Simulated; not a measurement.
# Ni4Ti4Sb4, r2SCAN: a self-consistent calculation at fixed positions

Program: an electronic-structure code (development build), plane waves with its own PAW datasets. The cell is a crystal's, with a point defect. It was generated, and needn't be a real material.

## Input

Lengths are in Å, energies in eV and positions fractional. Keys for the starting density, mixing and convergence are left out.

```yaml
crystal:
  lattice:
    - [6.628021, 0.041333, -0.023785]
    - [0.047174, 7.551949, -0.036299]
    - [-0.014197, -0.018983, 4.061245]
  atoms:
    - { symbol: Ni, position: [0.137924, 0.564629, 0.261087] }
    - { symbol: Ni, position: [0.86795, 0.44567, 0.762632] }
    - { symbol: Ni, position: [0.633055, 0.935984, 0.233494] }
    - { symbol: Ni, position: [0.356999, 0.066379, 0.752898] }
    - { symbol: Ti, position: [0.765535, 0.625459, 0.247851] }
    - { symbol: Sb, position: [0.230105, 0.366614, 0.763658] }
    - { symbol: Sb, position: [0.27408, 0.880954, 0.23693] }
    - { symbol: Sb, position: [0.730621, 0.119325, 0.762218] }
    - { symbol: Ti, position: [0.014313, 0.182103, 0.24467] }
    - { symbol: Sb, position: [0.981955, 0.81468, 0.752207] }
    - { symbol: Ti, position: [0.522021, 0.329551, 0.241087] }
    - { symbol: Ti, position: [0.472186, 0.690017, 0.746712] }
kpoints:
  mp_grid: { grid: [3, 3, 5], shift: [0.5, 0.0, 0.5] }
magnetization:
  spin_polarized: false
scf:
  occupations: { method: gaussian, width: 0.1196 }
  lower_state_search: "off"
hamiltonian:
  pseudopotentials: { kind: paw }
  xc: r2scan
basis:
  ecutwfc: 500
```

## Result

- Free energy: -59395.7988 eV per cell, -4949.6499 eV per atom (its zero depends on the PAW datasets)
- Energy extrapolated to zero smearing: -59395.7662 eV per cell
- Valence electrons: 180
- k-points at the start of the run: 23
- Spin: not polarised

Electrons near each atom are the smooth valence density's integral over a sphere (radii in Å: Ni 1.38, Ti 1.40, Sb 1.40). The spheres may overlap, only waves up to 11 Å⁻¹ are summed, and the values aren't ionic charges.

| Atom | Electrons |
|---|---|
| Ni 1 | 17.74 |
| Ni 2 | 17.75 |
| Ni 3 | 17.89 |
| Ni 4 | 17.93 |
| Ti 5 | 11.02 |
| Sb 6 | 13.53 |
| Sb 7 | 13.53 |
| Sb 8 | 13.47 |
| Ti 9 | 10.76 |
| Sb 10 | 13.22 |
| Ti 11 | 10.74 |
| Ti 12 | 10.74 |

Long-wave Fourier components of the smooth valence density, as its integral over the cell times exp(-iG·r), in electrons:

| h k l | d, Å | Re | Im |
|---|---|---|---|
| 0 1 0 | 7.551 | 3.19 | 1.53 |
| 1 0 0 | 6.628 | 2.20 | -3.33 |
| 1 1 0 | 5.012 | -26.0 | 2.08 |
| 1 -1 0 | 4.951 | -26.4 | -0.45 |
| 0 0 1 | 4.061 | 5.62 | 4.06 |
| 0 2 0 | 3.776 | 19.3 | 2.71 |
| 0 1 -1 | 3.591 | -15.9 | -1.80 |
| 0 1 1 | 3.563 | 19.9 | -1.30 |
| 1 0 -1 | 3.474 | -0.34 | -1.74 |
| 1 0 1 | 3.452 | -1.75 | 5.41 |
| 2 0 0 | 3.314 | -11.8 | 0.83 |
| 1 2 0 | 3.298 | 1.52 | 0.64 |
| 1 -2 0 | 3.263 | -3.41 | 2.50 |
| 1 1 -1 | 3.173 | -11.1 | 2.20 |

This state isn't known to be the ground state.
